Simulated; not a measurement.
# RhF6Ba, r2SCAN: a self-consistent calculation at fixed positions

Program: an electronic-structure code (development build), plane waves with its own PAW datasets. The cell is a known structure type with other elements put in, at an estimated volume. It was generated, and needn't be a real material.

## Input

Lengths are in Å, energies in eV and positions fractional. Keys for the starting density, mixing and convergence are left out.

```yaml
crystal:
  lattice:
    - [3.655508, 2.110513, 2.399474]
    - [-3.655508, 2.110513, 2.399474]
    - [0.0, -4.221016, 2.399474]
  atoms:
    - { symbol: Rh, position: [0.0, 0.0, 0.0] }
    - { symbol: F, position: [0.2369, 0.3236, 0.9315] }
    - { symbol: F, position: [0.9315, 0.2369, 0.3236] }
    - { symbol: F, position: [0.3236, 0.9315, 0.2369] }
    - { symbol: F, position: [0.7631, 0.6764, 0.0685] }
    - { symbol: F, position: [0.0685, 0.7631, 0.6764] }
    - { symbol: F, position: [0.6764, 0.0685, 0.7631] }
    - { symbol: Ba, position: [0.5, 0.5001, 0.5] }
kpoints:
  mp_grid: { grid: [4, 4, 4], shift: [0.5, 0.5, 0.5] }
magnetization:
  spin_polarized: false
scf:
  occupations: { method: gaussian, width: 0.0141 }
  lower_state_search: "off"
hamiltonian:
  pseudopotentials: { kind: paw }
  xc: r2scan
basis:
  ecutwfc: 500
```

## Result

- Free energy: -17242.6440 eV per cell, -2155.3305 eV per atom (its zero depends on the PAW datasets)
- Energy extrapolated to zero smearing: -17242.6424 eV per cell
- Valence electrons: 69
- k-points at the start of the run: 32
- Spin: not polarised

Electrons near each atom are the smooth valence density's integral over a sphere (radii in Å: Rh 1.40, F 0.96, Ba 1.40). The spheres may overlap, only waves up to 11 Å⁻¹ are summed, and the values aren't ionic charges.

| Atom | Electrons |
|---|---|
| Rh 1 | 17.01 |
| F 2 | 6.73 |
| F 3 | 6.73 |
| F 4 | 6.73 |
| F 5 | 6.73 |
| F 6 | 6.73 |
| F 7 | 6.73 |
| Ba 8 | 7.30 |

Long-wave Fourier components of the smooth valence density, as the integral over the cell of the density times exp(-iG·r), in electrons:

| h k l | d, Å | Re | Im |
|---|---|---|---|
| 0 1 0 | 4.754 | 14.4 | 0.00 |
| 1 0 0 | 4.754 | 14.4 | 0.00 |
| 0 0 1 | 4.754 | 14.4 | 0.00 |
| 0 1 -1 | 3.655 | 13.3 | 0.00 |
| 1 0 -1 | 3.655 | 13.3 | 0.00 |
| 1 -1 0 | 3.655 | 13.3 | 0.00 |
| 1 1 0 | 3.129 | 9.15 | 0.00 |
| 0 1 1 | 3.129 | 9.15 | 0.00 |
| 1 0 1 | 3.129 | 9.15 | 0.00 |
| 1 1 -1 | 2.898 | 16.1 | 0.00 |
| 1 -1 1 | 2.898 | 16.1 | 0.00 |
| 1 -1 -1 | 2.898 | 16.1 | 0.00 |
| 1 1 1 | 2.400 | -22.0 | 0.00 |
| 0 2 0 | 2.377 | 1.54 | 0.00 |

This state isn't known to be the ground state.
